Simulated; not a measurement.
# O9P3KNi, PBE: a self-consistent calculation at fixed positions

Program: an electronic-structure code (development build), plane waves with its own PAW datasets. The cell matches entry 1526546 of the Crystallography Open Database, at 0.981 times its volume per atom.

## Input

Lengths are in Å, energies in eV and positions fractional. Keys for the starting density, mixing and convergence are left out.

```yaml
crystal:
  lattice:
    - [5.005165, 2.889733, 2.305644]
    - [-5.005165, 2.889733, 2.305644]
    - [0.0, -5.779465, 2.305644]
  atoms:
    - { symbol: O, position: [0.6401, 0.9022, 0.9425] }
    - { symbol: O, position: [0.9425, 0.6401, 0.9022] }
    - { symbol: O, position: [0.9022, 0.9425, 0.6401] }
    - { symbol: P, position: [0.4795, 0.0311, 0.8974] }
    - { symbol: P, position: [0.8974, 0.4795, 0.0311] }
    - { symbol: P, position: [0.0311, 0.8974, 0.4795] }
    - { symbol: O, position: [0.2751, 0.8695, 0.6217] }
    - { symbol: O, position: [0.6217, 0.2751, 0.8695] }
    - { symbol: O, position: [0.8695, 0.6217, 0.2751] }
    - { symbol: K, position: [0.4933, 0.4933, 0.4933] }
    - { symbol: O, position: [0.3653, 0.0995, 0.0686] }
    - { symbol: O, position: [0.0686, 0.3653, 0.0995] }
    - { symbol: O, position: [0.0995, 0.0686, 0.3653] }
    - { symbol: Ni, position: [0.0, 0.0, 0.0] }
kpoints:
  mp_grid: { grid: [4, 4, 4], shift: [0.0, 0.0, 0.0] }
magnetization:
  spin_polarized: false
scf:
  occupations: { method: fermi_dirac }
  lower_state_search: "off"
hamiltonian:
  pseudopotentials: { kind: paw }
  xc: pbe
basis:
  ecutwfc: 420
```

## Result

- Free energy: -14755.8927 eV per cell, -1053.9923 eV per atom (its zero depends on the PAW datasets)
- Energy extrapolated to zero smearing: -14755.7600 eV per cell
- Valence electrons: 96
- k-points at the start of the run: 14
- Spin: not polarised

Electrons near each atom are the smooth valence density's integral over a sphere (radii in Å: O 0.95, P 1.39, K 1.40, Ni 1.38). The spheres may overlap, only waves up to 11 Å⁻¹ are summed, and the values aren't ionic charges.

| Atom | Electrons |
|---|---|
| O 1 | 5.95 |
| O 2 | 5.95 |
| O 3 | 5.95 |
| P 4 | 9.93 |
| P 5 | 9.93 |
| P 6 | 9.93 |
| O 7 | 6.05 |
| O 8 | 6.05 |
| O 9 | 6.05 |
| K 10 | 7.85 |
| O 11 | 5.94 |
| O 12 | 5.94 |
| O 13 | 5.94 |
| Ni 14 | 17.73 |

Long-wave Fourier components of the smooth valence density, as the integral over the cell of the density times exp(-iG·r), in electrons:

| h k l | d, Å | Re | Im |
|---|---|---|---|
| 0 0 1 | 5.407 | 22.6 | 2.72 |
| 0 1 0 | 5.407 | 22.6 | 2.72 |
| 1 0 0 | 5.407 | 22.6 | 2.72 |
| 0 1 -1 | 5.005 | 18.2 | -17.3 |
| 1 0 -1 | 5.005 | 18.2 | 17.3 |
| 1 -1 0 | 5.005 | 18.2 | -17.3 |
| 1 -1 1 | 3.673 | -4.94 | -6.22 |
| 1 -1 -1 | 3.673 | -4.94 | 6.22 |
| 1 1 -1 | 3.673 | -4.94 | -6.22 |
| 0 1 1 | 3.212 | 7.06 | -0.56 |
| 1 0 1 | 3.212 | 7.06 | -0.56 |
| 1 1 0 | 3.212 | 7.06 | -0.56 |
| 0 1 -2 | 2.961 | 13.8 | 1.34 |
| 0 2 -1 | 2.961 | 16.0 | 0.12 |

This state isn't known to be the ground state. Spin polarisation was switched off, and a magnetic state may lie much lower.
